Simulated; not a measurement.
# Lu2Ir4Si4, PBE: a self-consistent calculation at fixed positions

Program: an electronic-structure code (development build), plane waves with its own PAW datasets. The cell is a known structure type with other elements put in, at an estimated volume. It was generated, and needn't be a real material.

## Input

Lengths are in Å, energies in eV and positions fractional. Keys for the starting density, mixing and convergence are left out.

```yaml
crystal:
  lattice:
    - [4.11838, 0.0, 0.0]
    - [0.0, 4.11838, 0.0]
    - [0.0, 0.0, 9.884717]
  atoms:
    - { symbol: Lu, position: [0.25, 0.25, 0.7474] }
    - { symbol: Lu, position: [0.75, 0.75, 0.2526] }
    - { symbol: Ir, position: [0.25, 0.25, 0.3724] }
    - { symbol: Ir, position: [0.75, 0.75, 0.6276] }
    - { symbol: Si, position: [0.75, 0.25, 0.5] }
    - { symbol: Si, position: [0.25, 0.75, 0.5] }
    - { symbol: Si, position: [0.25, 0.25, 0.1328] }
    - { symbol: Si, position: [0.75, 0.75, 0.8672] }
    - { symbol: Ir, position: [0.75, 0.25, 0.0] }
    - { symbol: Ir, position: [0.25, 0.75, 0.0] }
kpoints:
  mp_grid: { grid: [5, 5, 2], shift: [0.5, 0.5, 0.0] }
magnetization:
  spin_polarized: false
scf:
  occupations: { method: fermi_dirac, width: 0.1383 }
  lower_state_search: "off"
hamiltonian:
  pseudopotentials: { kind: paw }
  xc: pbe
basis:
  ecutwfc: 420
```

## Result

- Free energy: -79759.4122 eV per cell, -7975.9412 eV per atom (its zero depends on the PAW datasets)
- Energy extrapolated to zero smearing: -79759.2658 eV per cell
- Valence electrons: 134
- k-points at the start of the run: 12
- Spin: not polarised

Electrons near each atom are the smooth valence density's integral over a sphere (radii in Å: Lu 1.40, Ir 1.40, Si 1.40). The spheres may overlap, only waves up to 11 Å⁻¹ are summed, and the values aren't ionic charges.

| Atom | Electrons |
|---|---|
| Lu 1 | 22.79 |
| Lu 2 | 22.79 |
| Ir 3 | 16.41 |
| Ir 4 | 16.41 |
| Si 5 | 3.90 |
| Si 6 | 3.90 |
| Si 7 | 4.03 |
| Si 8 | 4.03 |
| Ir 9 | 16.19 |
| Ir 10 | 16.19 |

Long-wave Fourier components of the smooth valence density, as the integral over the cell of the density times exp(-iG·r), in electrons:

| h k l | d, Å | Re | Im |
|---|---|---|---|
| 0 0 1 | 9.885 | 6.68 | 0.00 |
| 0 0 2 | 4.942 | -11.2 | 0.00 |
| 0 1 1 | 3.802 | 18.5 | 0.00 |
| 0 1 -1 | 3.802 | -18.5 | 0.00 |
| 1 0 1 | 3.802 | 18.5 | 0.00 |
| 1 0 -1 | 3.802 | -18.5 | 0.00 |
| 0 0 3 | 3.295 | 34.7 | 0.00 |
| 0 1 2 | 3.164 | 17.4 | 0.00 |
| 0 1 -2 | 3.164 | -17.4 | 0.00 |
| 1 0 2 | 3.164 | 17.4 | 0.00 |
| 1 0 -2 | 3.164 | -17.4 | 0.00 |
| 1 1 0 | 2.912 | -33.6 | 0.00 |
| 1 -1 0 | 2.912 | 33.6 | 0.00 |
| 1 1 1 | 2.793 | 29.0 | 0.00 |

This state isn't known to be the ground state.
